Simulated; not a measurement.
# Cu3NbS4, PBE: a self-consistent calculation at fixed positions

Program: an electronic-structure code (development build), plane waves with its own PAW datasets. The cell is a slab in vacuum. It was generated, and needn't be a real material.

## Input

Lengths are in Å, energies in eV and positions fractional. Keys for the starting density, mixing and convergence are left out.

```yaml
crystal:
  lattice:
    - [5.507305, 0.0, 0.0]
    - [0.159623, -5.537633, 0.0]
    - [0.0, 0.0, 21.35623211]
  atoms:
    - { symbol: Cu, position: [0.986228, 0.499679, 0.39801028] }
    - { symbol: Cu, position: [0.47988, 0.007136, 0.4059668] }
    - { symbol: Cu, position: [0.992198, 0.983421, 0.53545069] }
    - { symbol: Nb, position: [0.005346, 0.960751, 0.40987714] }
    - { symbol: S, position: [0.282352, 0.223864, 0.47182509] }
    - { symbol: S, position: [0.784903, 0.255238, 0.59535877] }
    - { symbol: S, position: [0.772698, 0.76827, 0.47221386] }
    - { symbol: S, position: [0.226004, 0.722877, 0.60198972] }
kpoints:
  mp_grid: { grid: [3, 3, 1], shift: [0.5, 0.0, 0.0] }
magnetization:
  spin_polarized: false
scf:
  occupations: { method: fermi_dirac, width: 0.0491 }
  lower_state_search: "off"
hamiltonian:
  pseudopotentials: { kind: paw }
  xc: pbe
efield:
  axis: 3
  dipole_correction: true
  amplitude: 0.165
basis:
  ecutwfc: 420
```

## Result

- Free energy: -28029.0132 eV per cell, -3503.6266 eV per atom (its zero depends on the PAW datasets)
- Energy extrapolated to zero smearing: -28028.9592 eV per cell
- Valence electrons: 94
- k-points at the start of the run: 5
- Spin: not polarised

Electrons near each atom are the smooth valence density's integral over a sphere (radii in Å: Cu 1.40, Nb 1.40, S 1.32). The spheres may overlap, only waves up to 11 Å⁻¹ are summed, and the values aren't ionic charges.

| Atom | Electrons |
|---|---|
| Cu 1 | 18.24 |
| Cu 2 | 18.54 |
| Cu 3 | 18.71 |
| Nb 4 | 11.48 |
| S 5 | 5.30 |
| S 6 | 4.90 |
| S 7 | 5.57 |
| S 8 | 4.85 |

Long-wave Fourier components of the smooth valence density, as its integral over the cell times exp(-iG·r), in electrons:

| h k l | d, Å | Re | Im |
|---|---|---|---|
| 0 0 1 | 21.356 | -81.2 | -19.6 |
| 0 0 2 | 10.678 | 48.3 | 31.1 |
| 0 0 3 | 7.119 | -8.83 | -29.9 |
| 0 1 0 | 5.538 | 27.5 | 3.47 |
| 1 0 0 | 5.505 | 29.1 | -0.20 |
| 0 1 1 | 5.360 | -25.6 | -4.56 |
| 0 1 -1 | 5.360 | -26.4 | -1.52 |
| 0 0 4 | 5.339 | -22.6 | 16.4 |
| 1 0 1 | 5.331 | -26.5 | -1.37 |
| 1 0 -1 | 5.331 | -25.5 | 1.35 |
| 0 1 2 | 4.916 | 21.2 | 3.97 |
| 0 1 -2 | 4.916 | 22.4 | -0.02 |
| 1 0 2 | 4.893 | 19.3 | 1.14 |
| 1 0 -2 | 4.893 | 17.1 | -0.08 |

This state isn't known to be the ground state.
